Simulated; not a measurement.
# Sb6Y8, r2SCAN: a self-consistent calculation at fixed positions

Program: an electronic-structure code (development build), plane waves with its own PAW datasets. The cell is a known structure type with other elements put in, then strained and with its atoms displaced. It was generated, and needn't be a real material.

## Input

Lengths are in Å, energies in eV and positions fractional. Keys for the starting density, mixing and convergence are left out.

```yaml
crystal:
  lattice:
    - [-4.563815, 4.444216, 4.612668]
    - [4.509777, -4.784009, 4.898423]
    - [4.375811, 4.596005, -4.952462]
  atoms:
    - { symbol: Sb, position: [0.243971, 0.637281, 0.384942] }
    - { symbol: Sb, position: [0.372407, 0.227346, 0.627077] }
    - { symbol: Sb, position: [0.771892, 0.869315, 0.118117] }
    - { symbol: Sb, position: [0.106625, 0.751318, 0.854914] }
    - { symbol: Sb, position: [0.63752, 0.375416, 0.24487] }
    - { symbol: Sb, position: [0.883735, 0.143101, 0.751805] }
    - { symbol: "Y", position: [0.152868, 0.13559, 0.15199] }
    - { symbol: "Y", position: [0.856118, 0.500728, 0.982191] }
    - { symbol: "Y", position: [0.514016, 0.987901, 0.338417] }
    - { symbol: "Y", position: [0.006801, 0.865833, 0.521146] }
    - { symbol: "Y", position: [0.352385, 0.484831, 0.996605] }
    - { symbol: "Y", position: [0.67073, 0.672865, 0.675862] }
    - { symbol: "Y", position: [0.002724, 0.333291, 0.479382] }
    - { symbol: "Y", position: [0.494522, 0.999347, 0.847314] }
kpoints:
  mp_grid: { grid: [3, 3, 3], shift: [0.5, 0.5, 0.0] }
magnetization:
  spin_polarized: false
scf:
  occupations: { method: fermi_dirac }
  lower_state_search: "off"
hamiltonian:
  pseudopotentials: { kind: paw }
  xc: r2scan
basis:
  ecutwfc: 500
```

## Result

- Free energy: -69887.6843 eV per cell, -4991.9775 eV per atom (its zero depends on the PAW datasets)
- Energy extrapolated to zero smearing: -69887.4768 eV per cell
- Valence electrons: 178
- k-points at the start of the run: 14
- Spin: not polarised

Electrons near each atom are the smooth valence density's integral over a sphere (radii in Å: Sb 1.40, Y 1.40). The spheres may overlap, only waves up to 11 Å⁻¹ are summed, and the values aren't ionic charges.

| Atom | Electrons |
|---|---|
| Sb 1 | 13.31 |
| Sb 2 | 13.34 |
| Sb 3 | 13.38 |
| Sb 4 | 13.37 |
| Sb 5 | 13.31 |
| Sb 6 | 13.38 |
| Y 7 | 8.91 |
| Y 8 | 8.91 |
| Y 9 | 8.86 |
| Y 10 | 8.93 |
| Y 11 | 8.86 |
| Y 12 | 8.91 |
| Y 13 | 8.89 |
| Y 14 | 8.92 |

Long-wave Fourier components of the smooth valence density, as the integral over the cell of the density times exp(-iG·r), in electrons:

| h k l | d, Å | Re | Im |
|---|---|---|---|
| 0 1 -1 | 6.791 | -1.16 | -1.18 |
| 1 0 -1 | 6.530 | -1.56 | 2.31 |
| 1 -1 0 | 6.466 | 0.61 | -4.30 |
| 0 1 0 | 6.439 | 4.53 | 0.19 |
| 1 0 0 | 6.309 | 5.79 | 1.40 |
| 0 0 1 | 6.196 | 0.94 | 3.88 |
| 1 1 -1 | 4.745 | -1.15 | 4.65 |
| 1 -1 1 | 4.508 | 7.00 | -1.64 |
| 1 -1 -1 | 4.440 | 1.77 | -3.05 |
| 0 2 -1 | 3.906 | -3.42 | 23.7 |
| 1 1 -2 | 3.882 | -6.23 | -11.3 |
| 1 -2 1 | 3.842 | -2.52 | -22.3 |
| 1 -2 0 | 3.754 | 4.65 | 13.1 |
| 2 0 -1 | 3.750 | 7.72 | -14.6 |

This state isn't known to be the ground state.
